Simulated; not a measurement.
# TlBiS2, RPBE: a self-consistent calculation at fixed positions

Program: an electronic-structure code (development build), plane waves with its own PAW datasets. The cell is strained, with displaced atoms. It was generated, and needn't be a real material.

## Input

Lengths are in Å, energies in eV and positions fractional. Keys for the starting density, mixing and convergence are left out.

```yaml
crystal:
  lattice:
    - [2.073022, 3.433885, -0.044498]
    - [-1.964143, 3.371023, -0.074402]
    - [0.01683, -2.390251, 7.036291]
  atoms:
    - { symbol: Tl, position: [0.491855, 0.50067, 0.493068] }
    - { symbol: Bi, position: [0.017082, 0.012961, 0.009709] }
    - { symbol: S, position: [0.261557, 0.271236, 0.777671] }
    - { symbol: S, position: [0.724512, 0.752794, 0.197887] }
kpoints:
  mp_grid: { grid: [5, 5, 3], shift: [0.0, 0.0, 0.0] }
magnetization:
  spin_polarized: false
scf:
  occupations: { method: fermi_dirac }
  lower_state_search: "off"
hamiltonian:
  pseudopotentials: { kind: paw }
  xc: rpbe
basis:
  ecutwfc: 420
```

## Result

- Free energy: -25683.2638 eV per cell, -6420.8160 eV per atom (its zero depends on the PAW datasets)
- Energy extrapolated to zero smearing: -25683.2632 eV per cell
- Valence electrons: 40
- k-points at the start of the run: 38
- Spin: not polarised

Electrons near each atom are the smooth valence density's integral over a sphere (radii in Å: Tl 1.40, Bi 1.40, S 1.32). The spheres may overlap, only waves up to 11 Å⁻¹ are summed, and the values aren't ionic charges.

| Atom | Electrons |
|---|---|
| Tl 1 | 11.22 |
| Bi 2 | 12.76 |
| S 3 | 5.31 |
| S 4 | 5.42 |

Long-wave Fourier components of the smooth valence density, as its integral over the cell times exp(-iG·r), in electrons:

| h k l | d, Å | Re | Im |
|---|---|---|---|
| 0 0 1 | 6.993 | 4.19 | -1.04 |
| 0 0 2 | 3.496 | 11.2 | -1.27 |
| 1 0 0 | 3.469 | 0.22 | -1.38 |
| 1 1 -1 | 3.375 | 0.44 | -1.09 |
| 0 1 0 | 3.361 | 0.60 | -0.64 |
| 1 0 -1 | 3.341 | 10.2 | -0.14 |
| 0 1 -1 | 3.284 | 10.2 | 0.37 |
| 1 1 0 | 3.201 | 9.82 | -1.03 |
| 1 0 1 | 2.917 | 18.9 | -0.03 |
| 1 1 -2 | 2.900 | 18.9 | -1.67 |
| 0 1 1 | 2.826 | 18.3 | -0.77 |
| 1 0 -2 | 2.703 | -0.78 | 0.51 |
| 0 1 -2 | 2.693 | -0.94 | 1.27 |
| 1 1 1 | 2.597 | -1.00 | -2.25 |

This state isn't known to be the ground state.
